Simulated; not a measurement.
# ICo3N, a composed functional: a self-consistent calculation at fixed positions

Program: an electronic-structure code (development build), plane waves with its own PAW datasets. The cell is a known structure type with other elements put in, then strained and with its atoms displaced. It was generated, and needn't be a real material.

## Input

Lengths are in Å, energies in eV and positions fractional. Keys for the starting density, mixing and convergence are left out.

```yaml
crystal:
  lattice:
    - [4.183559, 0.067532, 0.060639]
    - [0.067532, 4.370809, 0.14009]
    - [0.060639, 0.14009, 4.065158]
  atoms:
    - { symbol: I, position: [0.998657, 0.9952, 0.026081] }
    - { symbol: Co, position: [0.984662, 0.480946, 0.476212] }
    - { symbol: Co, position: [0.45597, 0.976467, 0.480166] }
    - { symbol: Co, position: [0.517992, 0.546956, 0.978979] }
    - { symbol: "N", position: [0.503468, 0.492898, 0.485921] }
kpoints:
  mp_grid: { grid: [4, 4, 5], shift: [0.0, 0.0, 0.0] }
magnetization:
  spin_polarized: false
scf:
  occupations: { method: methfessel_paxton, width: 0.0822 }
  lower_state_search: "off"
hamiltonian:
  pseudopotentials: { kind: paw }
  xc: { exchange: r2scan, correlation: pbe }
basis:
  ecutwfc: 500
```

## Result

- Free energy: -23299.9795 eV per cell, -4659.9959 eV per atom (its zero depends on the PAW datasets)
- Energy extrapolated to zero smearing: -23299.9800 eV per cell
- Valence electrons: 73
- k-points at the start of the run: 42
- Spin: not polarised

Electrons near each atom are the smooth valence density's integral over a sphere (radii in Å: I 1.40, Co 1.39, N 1.02). The spheres may overlap, only waves up to 11 Å⁻¹ are summed, and the values aren't ionic charges.

| Atom | Electrons |
|---|---|
| I 1 | 15.03 |
| Co 2 | 16.51 |
| Co 3 | 16.43 |
| Co 4 | 16.56 |
| N 5 | 4.80 |

Long-wave Fourier components of the smooth valence density, as its integral over the cell times exp(-iG·r), in electrons:

| h k l | d, Å | Re | Im |
|---|---|---|---|
| 0 1 0 | 4.362 | -5.27 | 4.86 |
| 1 0 0 | 4.181 | -5.30 | -0.72 |
| 0 0 1 | 4.057 | -5.89 | -4.40 |
| 0 1 1 | 3.073 | 0.94 | 1.12 |
| 1 1 0 | 3.065 | 1.24 | -12.6 |
| 1 -1 0 | 2.974 | 0.59 | 0.50 |
| 1 0 1 | 2.953 | -0.06 | 0.29 |
| 0 1 -1 | 2.878 | 1.49 | 6.22 |
| 1 0 -1 | 2.872 | 0.62 | 6.85 |
| 1 1 1 | 2.528 | 37.0 | 5.60 |
| 1 -1 -1 | 2.428 | 38.7 | 0.27 |
| 1 1 -1 | 2.371 | 36.0 | 0.09 |
| 1 -1 1 | 2.370 | 37.1 | 6.07 |
| 0 2 0 | 2.181 | 38.0 | 0.40 |

This state isn't known to be the ground state.
